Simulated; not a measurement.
# Mo4Te8AlSe, r2SCAN: a self-consistent calculation at fixed positions

Program: an electronic-structure code (development build), plane waves with its own PAW datasets. The cell is a crystal's, with a point defect. It was generated, and needn't be a real material.

## Input

Lengths are in Å, energies in eV and positions fractional. Keys for the starting density, mixing and convergence are left out.

```yaml
crystal:
  lattice:
    - [7.732818, -0.235505, -0.175215]
    - [3.617891, 6.94355, -0.128873]
    - [3.611153, 2.179189, 6.485228]
  atoms:
    - { symbol: Mo, position: [0.44189, 0.39653, 0.368981] }
    - { symbol: Te, position: [0.619501, 0.66794, 0.631534] }
    - { symbol: Te, position: [0.658553, 0.621283, 0.135801] }
    - { symbol: Te, position: [0.091991, 0.623287, 0.638512] }
    - { symbol: Te, position: [0.650322, 0.101858, 0.677368] }
    - { symbol: Al, position: [0.993214, 0.013083, 0.988928] }
    - { symbol: Te, position: [0.153867, 0.207229, 0.585018] }
    - { symbol: Te, position: [0.588052, 0.169468, 0.132165] }
    - { symbol: Te, position: [0.148112, 0.603434, 0.120295] }
    - { symbol: Te, position: [0.103368, 0.154879, 0.140626] }
    - { symbol: Mo, position: [0.436469, 0.403848, 0.839261] }
    - { symbol: Mo, position: [0.804584, 0.381055, 0.362806] }
    - { symbol: Mo, position: [0.383566, 0.77493, 0.386483] }
    - { symbol: Se, position: [0.880484, 0.403478, 0.820805] }
kpoints:
  mp_grid: { grid: [3, 3, 3], shift: [0.0, 0.0, 0.5] }
magnetization:
  spin_polarized: false
scf:
  occupations: { method: fermi_dirac }
  lower_state_search: "off"
hamiltonian:
  pseudopotentials: { kind: paw }
  xc: r2scan
basis:
  ecutwfc: 500
```

## Result

- Free energy: -81840.3404 eV per cell, -5845.7386 eV per atom (its zero depends on the PAW datasets)
- Energy extrapolated to zero smearing: -81840.1661 eV per cell
- Valence electrons: 203
- k-points at the start of the run: 14
- Spin: not polarised

Electrons near each atom are the smooth valence density's integral over a sphere (radii in Å: Mo 1.40, Te 1.40, Al 1.40, Se 1.40). The spheres may overlap, only waves up to 11 Å⁻¹ are summed, and the values aren't ionic charges.

| Atom | Electrons |
|---|---|
| Mo 1 | 12.73 |
| Te 2 | 14.24 |
| Te 3 | 14.82 |
| Te 4 | 14.25 |
| Te 5 | 14.18 |
| Al 6 | 2.11 |
| Te 7 | 14.20 |
| Te 8 | 14.27 |
| Te 9 | 14.13 |
| Te 10 | 14.24 |
| Mo 11 | 12.64 |
| Mo 12 | 12.99 |
| Mo 13 | 12.65 |
| Se 14 | 15.40 |

Long-wave Fourier components of the smooth valence density, as its integral over the cell times exp(-iG·r), in electrons:

| h k l | d, Å | Re | Im |
|---|---|---|---|
| 0 1 0 | 6.675 | -45.4 | -24.7 |
| 1 0 0 | 6.643 | -13.7 | 5.44 |
| 0 0 1 | 6.580 | -9.61 | -3.24 |
| 1 1 1 | 6.155 | -10.2 | -4.60 |
| 0 1 1 | 5.692 | 2.58 | -11.1 |
| 1 1 0 | 5.609 | 5.30 | -11.2 |
| 1 0 1 | 5.595 | -1.49 | 15.0 |
| 1 -1 0 | 4.137 | -8.13 | 2.29 |
| 1 0 -1 | 4.098 | 15.8 | -3.26 |
| 0 1 -1 | 4.075 | -3.11 | -4.19 |
| 1 2 1 | 3.900 | -9.60 | -7.32 |
| 1 1 2 | 3.858 | 9.95 | 24.9 |
| 2 1 1 | 3.856 | 14.0 | -22.0 |
| 1 -1 -1 | 3.521 | 4.72 | -2.45 |

This state isn't known to be the ground state.
